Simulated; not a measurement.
# SrN5, PBE: a self-consistent calculation at fixed positions

Program: an electronic-structure code (development build), plane waves with its own PAW datasets. The cell is a known structure type with other elements put in, at an estimated volume. It was generated, and needn't be a real material.

## Input

Lengths are in Å, energies in eV and positions fractional. Keys for the starting density, mixing and convergence are left out.

```yaml
crystal:
  lattice:
    - [2.322435, 4.022572, 0.0]
    - [-2.322435, 4.022572, 0.0]
    - [0.0, 0.0, 3.808481]
  atoms:
    - { symbol: Sr, position: [0.0, 0.0, 0.0] }
    - { symbol: "N", position: [0.5, 0.5, 0.5] }
    - { symbol: "N", position: [0.5, 0.0, 0.5] }
    - { symbol: "N", position: [0.0, 0.5, 0.5] }
    - { symbol: "N", position: [0.3333, 0.3334, 0.0] }
    - { symbol: "N", position: [0.6666, 0.6667, 0.0] }
kpoints:
  mp_grid: { grid: [5, 5, 5], shift: [0.0, 0.0, 0.5] }
magnetization:
  spin_polarized: false
scf:
  occupations: { method: fermi_dirac }
  lower_state_search: "off"
hamiltonian:
  pseudopotentials: { kind: paw }
  xc: pbe
basis:
  ecutwfc: 420
```

## Result

- Free energy: -5447.9480 eV per cell, -907.9913 eV per atom (its zero depends on the PAW datasets)
- Energy extrapolated to zero smearing: -5447.8459 eV per cell
- Valence electrons: 35
- k-points at the start of the run: 27
- Spin: not polarised

Electrons near each atom are the smooth valence density's integral over a sphere (radii in Å: Sr 1.40, N 1.02). The spheres may overlap, only waves up to 11 Å⁻¹ are summed, and the values aren't ionic charges.

| Atom | Electrons |
|---|---|
| Sr 1 | 8.07 |
| N 2 | 4.20 |
| N 3 | 4.20 |
| N 4 | 4.20 |
| N 5 | 4.26 |
| N 6 | 4.26 |

Long-wave Fourier components of the smooth valence density, as its integral over the cell times exp(-iG·r), in electrons:

| h k l | d, Å | Re | Im |
|---|---|---|---|
| 0 1 0 | 4.023 | -1.65 | 0.00 |
| 1 0 0 | 4.023 | -1.65 | 0.00 |
| 1 1 0 | 4.023 | -1.64 | 0.00 |
| 0 0 1 | 3.808 | 2.28 | 0.00 |
| 0 1 1 | 2.766 | 4.13 | 0.00 |
| 0 1 -1 | 2.766 | 4.13 | 0.00 |
| 1 0 1 | 2.766 | 4.13 | 0.00 |
| 1 0 -1 | 2.766 | 4.13 | 0.00 |
| 1 1 1 | 2.766 | 4.13 | 0.00 |
| 1 1 -1 | 2.766 | 4.13 | 0.00 |
| 1 -1 0 | 2.322 | 5.38 | 0.00 |
| 1 2 0 | 2.322 | 5.38 | 0.00 |
| 2 1 0 | 2.322 | 5.38 | 0.00 |
| 0 2 0 | 2.011 | 6.15 | 0.00 |

This state isn't known to be the ground state.
